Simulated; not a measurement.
# O6C2H2, a composed functional: a self-consistent calculation at fixed positions

Program: an electronic-structure code (development build), plane waves with its own PAW datasets. The cell is a known structure type with other elements put in, at an estimated volume. It was generated, and needn't be a real material.

## Input

Lengths are in Å, energies in eV and positions fractional. Keys for the starting density, mixing and convergence are left out.

```yaml
crystal:
  lattice:
    - [4.350396, 0.0, 0.0]
    - [-2.175198, 3.767556, 0.0]
    - [0.0, 0.0, 4.928735]
  atoms:
    - { symbol: O, position: [0.69166, 0.63432, 0.0] }
    - { symbol: O, position: [0.05734, 0.69166, 0.5] }
    - { symbol: O, position: [0.36568, 0.05734, 0.0] }
    - { symbol: O, position: [0.30834, 0.36568, 0.5] }
    - { symbol: O, position: [0.94266, 0.30834, 0.0] }
    - { symbol: O, position: [0.63432, 0.94266, 0.5] }
    - { symbol: C, position: [0.6667, 0.3333, 0.08] }
    - { symbol: C, position: [0.3334, 0.6667, 0.58] }
    - { symbol: H, position: [0.6667, 0.3333, 0.231] }
    - { symbol: H, position: [0.3334, 0.6667, 0.731] }
kpoints:
  mp_grid: { grid: [5, 5, 4], shift: [0.0, 0.0, 0.0] }
magnetization:
  spin_polarized: false
scf:
  occupations: { method: fermi_dirac }
  lower_state_search: "off"
hamiltonian:
  pseudopotentials: { kind: paw }
  xc: { exchange: b88, correlation: pbe }
total_charge: 1
basis:
  ecutwfc: 420
```

## Result

- Free energy: -3921.0211 eV per cell, -392.1021 eV per atom (its zero depends on the PAW datasets)
- Energy extrapolated to zero smearing: -3920.8583 eV per cell
- Valence electrons: 45
- k-points at the start of the run: 51
- Spin: not polarised

Electrons near each atom are the smooth valence density's integral over a sphere (radii in Å: O 0.95, C 1.06, H 0.66). The spheres may overlap, only waves up to 11 Å⁻¹ are summed, and the values aren't ionic charges.

| Atom | Electrons |
|---|---|
| O 1 | 5.57 |
| O 2 | 5.57 |
| O 3 | 5.57 |
| O 4 | 5.57 |
| O 5 | 5.57 |
| O 6 | 5.57 |
| C 7 | 6.30 |
| C 8 | 6.30 |
| H 9 | 1.40 |
| H 10 | 1.40 |

Long-wave Fourier components of the smooth valence density, as its integral over the cell times exp(-iG·r), in electrons:

| h k l | d, Å | Re | Im |
|---|---|---|---|
| 0 1 0 | 3.768 | -4.07 | 0.00 |
| 1 0 0 | 3.768 | -4.07 | 0.00 |
| 1 -1 0 | 3.768 | -4.07 | 0.00 |
| 0 1 1 | 2.993 | -2.96 | -7.90 |
| 0 1 -1 | 2.993 | 2.96 | -7.90 |
| 1 0 1 | 2.993 | 2.96 | 7.90 |
| 1 0 -1 | 2.993 | -2.96 | 7.90 |
| 1 -1 1 | 2.993 | -2.96 | -7.90 |
| 1 -1 -1 | 2.993 | 2.96 | -7.90 |
| 0 0 2 | 2.464 | 22.5 | -3.28 |
| 1 1 0 | 2.175 | -4.75 | 0.00 |
| 1 -2 0 | 2.175 | -4.75 | 0.00 |
| 2 -1 0 | 2.175 | -4.75 | 0.00 |
| 0 1 2 | 2.062 | -0.68 | 1.28 |

This state isn't known to be the ground state.
